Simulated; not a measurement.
# Ba2Ti2O6, r2SCAN +U: a self-consistent calculation at fixed positions

Program: an electronic-structure code (development build), plane waves with its own PAW datasets. The cell matches entry 9014074 of the Crystallography Open Database, at 0.962 times its volume per atom.

## Input

Lengths are in Å, energies in eV and positions fractional. Keys for the starting density, mixing and convergence are left out.

```yaml
crystal:
  lattice:
    - [3.96303607, 0.00998057, 3.95300615]
    - [0.01000031, 3.95302589, 0.0]
    - [3.94303545, -0.00998057, -3.95300615]
  atoms:
    - { symbol: Ba, position: [0.0, 0.0, 0.0] }
    - { symbol: Ba, position: [0.5, 0.0, 0.5] }
    - { symbol: Ti, position: [0.487, 0.487, 0.0] }
    - { symbol: Ti, position: [0.987, 0.487, 0.5] }
    - { symbol: O, position: [0.26405, 0.5092, 0.24515] }
    - { symbol: O, position: [0.76405, 0.5092, 0.74515] }
    - { symbol: O, position: [0.26405, 0.5092, 0.75485] }
    - { symbol: O, position: [0.76405, 0.5092, 0.25485] }
    - { symbol: O, position: [0.0092, 0.0189, 0.5] }
    - { symbol: O, position: [0.5092, 0.0189, 0.0] }
kpoints:
  mp_grid: { grid: [3, 5, 3], shift: [0.5, 0.5, 0.0] }
magnetization:
  spin_polarized: false
scf:
  occupations: { method: cold, width: 0.057 }
hamiltonian:
  pseudopotentials: { kind: paw }
  xc: r2scan
  hubbard:
    projectors: all-electron-ortho-atomic
    sites: [{ species: Ti, l: d, u_eff: 1.83 }]
basis:
  ecutwfc: 500
```

## Result

- Free energy: -20364.2947 eV per cell, -2036.4295 eV per atom (its zero depends on the PAW datasets)
- Energy extrapolated to zero smearing: -20364.2947 eV per cell
- Valence electrons: 80
- k-points at the start of the run: 16
- Spin: not polarised

Electrons near each atom are the smooth valence density's integral over a sphere (radii in Å: Ba 1.40, Ti 1.40, O 0.95). The spheres may overlap, only waves up to 11 Å⁻¹ are summed, and the values aren't ionic charges.

| Atom | Electrons |
|---|---|
| Ba 1 | 7.47 |
| Ba 2 | 7.47 |
| Ti 3 | 12.06 |
| Ti 4 | 12.06 |
| O 5 | 5.79 |
| O 6 | 5.79 |
| O 7 | 5.79 |
| O 8 | 5.79 |
| O 9 | 5.79 |
| O 10 | 5.79 |

Eigenvalues of the Hubbard occupation matrices (for one spin):

- Ti 3 3d: 0.18 0.19 0.19 0.29 0.29
- Ti 4 3d: 0.18 0.19 0.19 0.29 0.29

Long-wave Fourier components of the smooth valence density, as its integral over the cell times exp(-iG·r), in electrons:

| h k l | d, Å | Re | Im |
|---|---|---|---|
| 0 1 0 | 3.953 | -17.0 | -1.47 |
| 1 0 1 | 3.953 | -17.0 | -1.47 |
| 1 0 -1 | 3.953 | -17.0 | -1.47 |
| 1 1 1 | 2.799 | 10.8 | 4.34 |
| 1 1 -1 | 2.799 | 10.8 | 4.34 |
| 2 0 0 | 2.799 | 10.8 | 4.34 |
| 1 -1 -1 | 2.792 | 10.7 | 0.00 |
| 1 -1 1 | 2.792 | 10.7 | 0.00 |
| 0 0 2 | 2.792 | 10.7 | 0.00 |
| 2 1 0 | 2.288 | 13.8 | -7.90 |
| 0 1 2 | 2.280 | 13.9 | -2.64 |
| 0 1 -2 | 2.280 | 13.9 | -2.64 |
| 2 -1 0 | 2.280 | 13.9 | -2.64 |
| 0 2 0 | 1.976 | 28.8 | -1.35 |

This state isn't known to be the ground state.
